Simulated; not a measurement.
# F2Se2Er2, PBEsol: a self-consistent calculation at fixed positions

Program: an electronic-structure code (development build), plane waves with its own PAW datasets. The cell is a slab in vacuum. It was generated, and needn't be a real material.

## Input

Lengths are in Å, energies in eV and positions fractional. Keys for the starting density, mixing and convergence are left out.

```yaml
crystal:
  lattice:
    - [3.923301, 0.0, 0.0]
    - [-0.002362, -7.121524, 0.0]
    - [0.0, 0.0, 19.53258809]
  atoms:
    - { symbol: F, position: [0.235153, 0.968235, 0.43517019] }
    - { symbol: F, position: [0.763488, 0.984556, 0.54583647] }
    - { symbol: Se, position: [0.209138, 0.355788, 0.54224305] }
    - { symbol: Se, position: [0.798511, 0.650631, 0.45060526] }
    - { symbol: Er, position: [0.267783, 0.778722, 0.56482981] }
    - { symbol: Er, position: [0.70668, 0.234715, 0.44811852] }
kpoints:
  mp_grid: { grid: [5, 3, 1], shift: [0.5, 0.0, 0.0] }
magnetization:
  spin_polarized: false
scf:
  occupations: { method: fermi_dirac }
  lower_state_search: "off"
hamiltonian:
  pseudopotentials: { kind: paw }
  xc: pbesol
efield:
  axis: 3
  dipole_correction: true
  amplitude: -0.08
basis:
  ecutwfc: 420
```

## Result

- Free energy: -36399.2151 eV per cell, -6066.5358 eV per atom (its zero depends on the PAW datasets)
- Energy extrapolated to zero smearing: -36398.6175 eV per cell
- Valence electrons: 90
- k-points at the start of the run: 8
- Spin: not polarised

Electrons near each atom are the smooth valence density's integral over a sphere (radii in Å: F 0.96, Se 1.40, Er 1.40). The spheres may overlap, only waves up to 11 Å⁻¹ are summed, and the values aren't ionic charges.

| Atom | Electrons |
|---|---|
| F 1 | 6.60 |
| F 2 | 6.65 |
| Se 3 | 14.93 |
| Se 4 | 14.77 |
| Er 5 | 19.86 |
| Er 6 | 19.86 |

Long-wave Fourier components of the smooth valence density, as the integral over the cell of the density times exp(-iG·r), in electrons:

| h k l | d, Å | Re | Im |
|---|---|---|---|
| 0 0 1 | 19.533 | -84.0 | 0.15 |
| 0 0 2 | 9.766 | 67.4 | -0.09 |
| 0 1 0 | 7.122 | 0.94 | 2.11 |
| 0 1 1 | 6.691 | -7.07 | -0.98 |
| 0 1 -1 | 6.691 | 6.02 | -1.52 |
| 0 0 3 | 6.511 | -43.6 | -0.25 |
| 0 1 2 | 5.754 | 11.0 | -1.60 |
| 0 1 -2 | 5.754 | -12.3 | -0.48 |
| 0 0 4 | 4.883 | 17.3 | 0.82 |
| 0 1 3 | 4.805 | -12.0 | 4.92 |
| 0 1 -3 | 4.805 | 16.5 | 3.16 |
| 0 1 4 | 4.027 | 9.98 | -8.04 |
| 0 1 -4 | 4.027 | -17.8 | -5.61 |
| 1 0 0 | 3.923 | 1.73 | -0.76 |

This state isn't known to be the ground state. Spin polarisation was switched off, and a magnetic state may lie much lower.
